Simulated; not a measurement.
# K4P4Ta2In2, revPBE: a self-consistent calculation at fixed positions

Program: an electronic-structure code (development build), plane waves with its own PAW datasets. The cell is a known structure type with other elements put in, then strained and with its atoms displaced. It was generated, and needn't be a real material.

## Input

Lengths are in Å, energies in eV and positions fractional. Keys for the starting density, mixing and convergence are left out.

```yaml
crystal:
  lattice:
    - [-0.128039, -0.060549, 6.639515]
    - [6.121909, 0.002248, -0.128457]
    - [3.127492, 7.293624, -3.452034]
  atoms:
    - { symbol: K, position: [0.824067, 0.413624, 0.648156] }
    - { symbol: K, position: [0.167088, 0.603688, 0.356405] }
    - { symbol: K, position: [0.70061, 0.093471, 0.369985] }
    - { symbol: K, position: [0.302403, 0.917264, 0.638465] }
    - { symbol: P, position: [0.579727, 0.636305, 0.200002] }
    - { symbol: P, position: [0.39454, 0.419021, 0.78725] }
    - { symbol: P, position: [0.915711, 0.835492, 0.788898] }
    - { symbol: P, position: [0.102544, 0.143814, 0.205693] }
    - { symbol: Ta, position: [0.249284, 0.995848, 0.007974] }
    - { symbol: Ta, position: [0.702377, 0.015132, 0.981785] }
    - { symbol: In, position: [0.72569, 0.465852, 0.986528] }
    - { symbol: In, position: [0.274248, 0.44768, 0.018435] }
kpoints:
  mp_grid: { grid: [3, 3, 3], shift: [0.0, 0.5, 0.5] }
magnetization:
  spin_polarized: false
scf:
  occupations: { method: cold, width: 0.0774 }
  lower_state_search: "off"
hamiltonian:
  pseudopotentials: { kind: paw }
  xc: revpbe
basis:
  ecutwfc: 420
```

## Result

- Free energy: -40283.1195 eV per cell, -3356.9266 eV per atom (its zero depends on the PAW datasets)
- Energy extrapolated to zero smearing: -40283.1201 eV per cell
- Valence electrons: 108
- k-points at the start of the run: 14
- Spin: not polarised

Electrons near each atom are the smooth valence density's integral over a sphere (radii in Å: K 1.40, P 1.39, Ta 1.40, In 1.40). The spheres may overlap, only waves up to 11 Å⁻¹ are summed, and the values aren't ionic charges.

| Atom | Electrons |
|---|---|
| K 1 | 7.91 |
| K 2 | 7.90 |
| K 3 | 7.92 |
| K 4 | 7.94 |
| P 5 | 4.52 |
| P 6 | 4.76 |
| P 7 | 4.38 |
| P 8 | 4.50 |
| Ta 9 | 11.02 |
| Ta 10 | 10.98 |
| In 11 | 11.75 |
| In 12 | 11.71 |

Long-wave Fourier components of the smooth valence density, as its integral over the cell times exp(-iG·r), in electrons:

| h k l | d, Å | Re | Im |
|---|---|---|---|
| 0 0 1 | 7.261 | 30.4 | 0.92 |
| 1 0 -1 | 6.077 | -3.99 | -0.74 |
| 1 0 0 | 5.993 | -4.19 | -1.13 |
| 0 1 1 | 5.639 | -2.08 | -6.55 |
| 0 1 0 | 5.638 | -0.98 | -4.99 |
| 1 -1 -1 | 4.591 | 2.76 | -0.37 |
| 1 1 0 | 4.410 | 6.62 | -0.01 |
| 1 0 -2 | 3.945 | 1.06 | 0.14 |
| 1 -1 -2 | 3.903 | 5.99 | 1.44 |
| 1 0 1 | 3.877 | -9.25 | -0.84 |
| 1 -1 0 | 3.858 | -9.46 | -2.04 |
| 0 1 2 | 3.797 | 0.60 | -4.94 |
| 0 1 -1 | 3.796 | -1.29 | -5.00 |
| 1 1 -1 | 3.790 | -10.5 | -0.54 |

This state isn't known to be the ground state.
